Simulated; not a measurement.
# B6Si, r2SCAN: a self-consistent calculation at fixed positions

Program: an electronic-structure code (development build), plane waves with its own PAW datasets. The cell is strained, with displaced atoms. It was generated, and needn't be a real material.

## Input

Lengths are in Å, energies in eV and positions fractional. Keys for the starting density, mixing and convergence are left out.

```yaml
crystal:
  lattice:
    - [4.211138, 0.000148, 0.000127]
    - [0.000148, 4.211511, -6.9e-05]
    - [0.000127, -6.9e-05, 4.212372]
  atoms:
    - { symbol: B, position: [0.21418, 0.50386, 0.504994] }
    - { symbol: B, position: [0.502665, 0.205218, 0.494402] }
    - { symbol: B, position: [0.790304, 0.501554, 0.493606] }
    - { symbol: B, position: [0.495823, 0.794434, 0.498295] }
    - { symbol: B, position: [0.500667, 0.497225, 0.203778] }
    - { symbol: B, position: [0.496421, 0.490413, 0.790455] }
    - { symbol: Si, position: [0.992304, 0.003227, 0.00616] }
kpoints:
  mp_grid: { grid: [4, 4, 4], shift: [0.5, 0.5, 0.5] }
magnetization:
  spin_polarized: false
scf:
  occupations: { method: fermi_dirac, width: 0.0198 }
  lower_state_search: "off"
hamiltonian:
  pseudopotentials: { kind: paw }
  xc: r2scan
basis:
  ecutwfc: 500
```

## Result

- Free energy: -1574.5942 eV per cell, -224.9420 eV per atom (its zero depends on the PAW datasets)
- Energy extrapolated to zero smearing: -1574.5942 eV per cell
- Valence electrons: 22
- k-points at the start of the run: 32
- Spin: not polarised

Electrons near each atom are the smooth valence density's integral over a sphere (radii in Å: B 1.15, Si 1.40). The spheres may overlap, only waves up to 11 Å⁻¹ are summed, and the values aren't ionic charges.

| Atom | Electrons |
|---|---|
| B 1 | 3.52 |
| B 2 | 3.51 |
| B 3 | 3.45 |
| B 4 | 3.48 |
| B 5 | 3.49 |
| B 6 | 3.50 |
| Si 7 | 2.38 |

Long-wave Fourier components of the smooth valence density, as its integral over the cell times exp(-iG·r), in electrons:

| h k l | d, Å | Re | Im |
|---|---|---|---|
| 0 0 1 | 4.212 | -5.31 | -0.16 |
| 0 1 0 | 4.212 | -5.28 | -0.12 |
| 1 0 0 | 4.211 | -5.43 | 0.01 |
| 0 1 -1 | 2.978 | 2.08 | -0.04 |
| 1 0 1 | 2.978 | 2.34 | 0.08 |
| 0 1 1 | 2.978 | 2.12 | -0.15 |
| 1 0 -1 | 2.978 | 2.09 | 0.05 |
| 1 1 0 | 2.978 | 2.26 | 0.19 |
| 1 -1 0 | 2.978 | 2.12 | -0.03 |
| 1 1 1 | 2.432 | 1.70 | 0.02 |
| 1 1 -1 | 2.432 | 1.93 | 0.00 |
| 1 -1 1 | 2.432 | 1.85 | 0.02 |
| 1 -1 -1 | 2.432 | 2.01 | -0.01 |
| 0 0 2 | 2.106 | 1.60 | 0.02 |

This state isn't known to be the ground state.
